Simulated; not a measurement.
# Pt5AsBe, a composed functional: a self-consistent calculation at fixed positions

Program: an electronic-structure code (development build), plane waves with its own PAW datasets. The cell is a known structure type with other elements put in, at an estimated volume. It was generated, and needn't be a real material.

## Input

Lengths are in Å, energies in eV and positions fractional. Keys for the starting density, mixing and convergence are left out.

```yaml
crystal:
  lattice:
    - [3.818915, 0.0, 0.0]
    - [0.0, 3.818915, 0.0]
    - [0.0, 0.0, 6.890039]
  atoms:
    - { symbol: Pt, position: [0.0, 0.5, 0.27938] }
    - { symbol: Pt, position: [0.5, 0.0, 0.27938] }
    - { symbol: Pt, position: [0.0, 0.5, 0.72062] }
    - { symbol: Pt, position: [0.5, 0.0, 0.72062] }
    - { symbol: Pt, position: [0.0, 0.0, 0.0] }
    - { symbol: As, position: [0.0, 0.0, 0.5] }
    - { symbol: Be, position: [0.5, 0.5, 0.0] }
kpoints:
  mp_grid: { grid: [3, 3, 2], shift: [0, 0, 0] }
magnetization:
  spin_polarized: false
scf:
  occupations: { method: fermi_dirac }
hamiltonian:
  pseudopotentials: { kind: paw }
  xc:
    exchange: pbe
    correlation: pbe
    exx: { coeff: 0.162, omega: 0.186 }
basis:
  ecutwfc: 420
```

## Result

The hybrid ran on the mesh above. Its free energy and density were then corrected to a 5×5×3 mesh, by adding the change that a PBE run showed between the two meshes.

- Free energy: -67573.7286 eV per cell, -9653.3898 eV per atom (its zero depends on the PAW datasets)
- Valence electrons: 107
- k-points at the start of the run: 6
- Spin: not polarised

Electrons near each atom are the smooth valence density's integral over a sphere (radii in Å: Pt 1.40, As 1.40, Be 1.31). The spheres may overlap, only waves up to 11 Å⁻¹ are summed, and the values aren't ionic charges.

| Atom | Electrons |
|---|---|
| Pt 1 | 17.31 |
| Pt 2 | 17.31 |
| Pt 3 | 17.31 |
| Pt 4 | 17.31 |
| Pt 5 | 17.19 |
| As 6 | 15.06 |
| Be 7 | 1.66 |

Long-wave Fourier components of the smooth valence density, as its integral over the cell times exp(-iG·r), in electrons:

| h k l | d, Å | Re | Im |
|---|---|---|---|
| 0 0 1 | 6.890 | -7.78 | 0.00 |
| 0 1 0 | 3.819 | 23.5 | 0.00 |
| 1 0 0 | 3.819 | 23.5 | 0.00 |
| 0 0 2 | 3.445 | -21.6 | 0.00 |
| 0 1 1 | 3.340 | 0.65 | 0.00 |
| 0 1 -1 | 3.340 | 0.65 | 0.00 |
| 1 0 1 | 3.340 | 0.65 | 0.00 |
| 1 0 -1 | 3.340 | 0.65 | 0.00 |
| 1 1 0 | 2.700 | -19.7 | 0.00 |
| 1 -1 0 | 2.700 | -19.7 | 0.00 |
| 0 1 2 | 2.558 | 17.9 | 0.00 |
| 0 1 -2 | 2.558 | 17.9 | 0.00 |
| 1 0 2 | 2.558 | 17.9 | 0.00 |
| 1 0 -2 | 2.558 | 17.9 | 0.00 |

This state isn't known to be the ground state.
